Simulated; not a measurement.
# LaHg2O4I, BLYP: a self-consistent calculation at fixed positions

Program: an electronic-structure code (development build), plane waves with its own PAW datasets. The cell is a known structure type with other elements put in, at an estimated volume, with no exact symmetry. It was generated, and needn't be a real material.

## Input

Lengths are in Å, energies in eV and positions fractional. Keys for the starting density, mixing and convergence are left out.

```yaml
crystal:
  lattice:
    - [3.83087353, 0.00852483, -0.06968883]
    - [0.00852483, 3.91665483, -0.0614389]
    - [-0.16818766, -0.14827529, 9.49987694]
  atoms:
    - { symbol: La, position: [0.957099, 0.975705, 0.982822] }
    - { symbol: Hg, position: [0.476426, 0.469745, 0.738407] }
    - { symbol: Hg, position: [0.510389, 0.502797, 0.268045] }
    - { symbol: O, position: [0.459869, 0.031139, 0.839707] }
    - { symbol: O, position: [0.038719, 0.466124, 0.851319] }
    - { symbol: O, position: [0.485873, 0.98238, 0.144921] }
    - { symbol: O, position: [0.99894, 0.530618, 0.147982] }
    - { symbol: I, position: [0.987584, 0.004349, 0.484213] }
kpoints:
  mp_grid: { grid: [5, 5, 2], shift: [0.0, 0.5, 0.5] }
magnetization:
  spin_polarized: false
scf:
  occupations: { method: fermi_dirac, width: 0.0176 }
  lower_state_search: "off"
hamiltonian:
  pseudopotentials: { kind: paw }
  xc: blyp
basis:
  ecutwfc: 420
```

## Result

- Free energy: -43754.5362 eV per cell, -5469.3170 eV per atom (its zero depends on the PAW datasets)
- Energy extrapolated to zero smearing: -43754.5325 eV per cell
- Valence electrons: 92
- k-points at the start of the run: 25
- Spin: not polarised

Electrons near each atom are the smooth valence density's integral over a sphere (radii in Å: La 1.40, Hg 1.40, O 0.95, I 1.40). The spheres may overlap, only waves up to 11 Å⁻¹ are summed, and the values aren't ionic charges.

| Atom | Electrons |
|---|---|
| La 1 | 8.42 |
| Hg 2 | 18.71 |
| Hg 3 | 18.48 |
| O 4 | 5.69 |
| O 5 | 5.69 |
| O 6 | 5.56 |
| O 7 | 5.56 |
| I 8 | 15.03 |

Long-wave Fourier components of the smooth valence density, as its integral over the cell times exp(-iG·r), in electrons:

| h k l | d, Å | Re | Im |
|---|---|---|---|
| 0 0 1 | 9.492 | 3.99 | -0.16 |
| 0 0 2 | 4.746 | -18.5 | 5.08 |
| 0 1 0 | 3.915 | -11.1 | -2.51 |
| 1 0 0 | 3.829 | -11.3 | -1.62 |
| 0 1 -1 | 3.660 | -9.40 | 1.23 |
| 1 0 -1 | 3.596 | -8.08 | -0.31 |
| 0 1 1 | 3.580 | 1.86 | 0.91 |
| 1 0 1 | 3.508 | 1.06 | -1.83 |
| 0 0 3 | 3.164 | -16.3 | -3.43 |
| 0 1 -2 | 3.067 | 35.9 | 1.24 |
| 1 0 -2 | 3.034 | 38.0 | 1.66 |
| 0 1 2 | 2.975 | 39.8 | 4.17 |
| 1 0 2 | 2.929 | 38.5 | 5.67 |
| 1 1 0 | 2.742 | 18.1 | 4.59 |

This state isn't known to be the ground state.
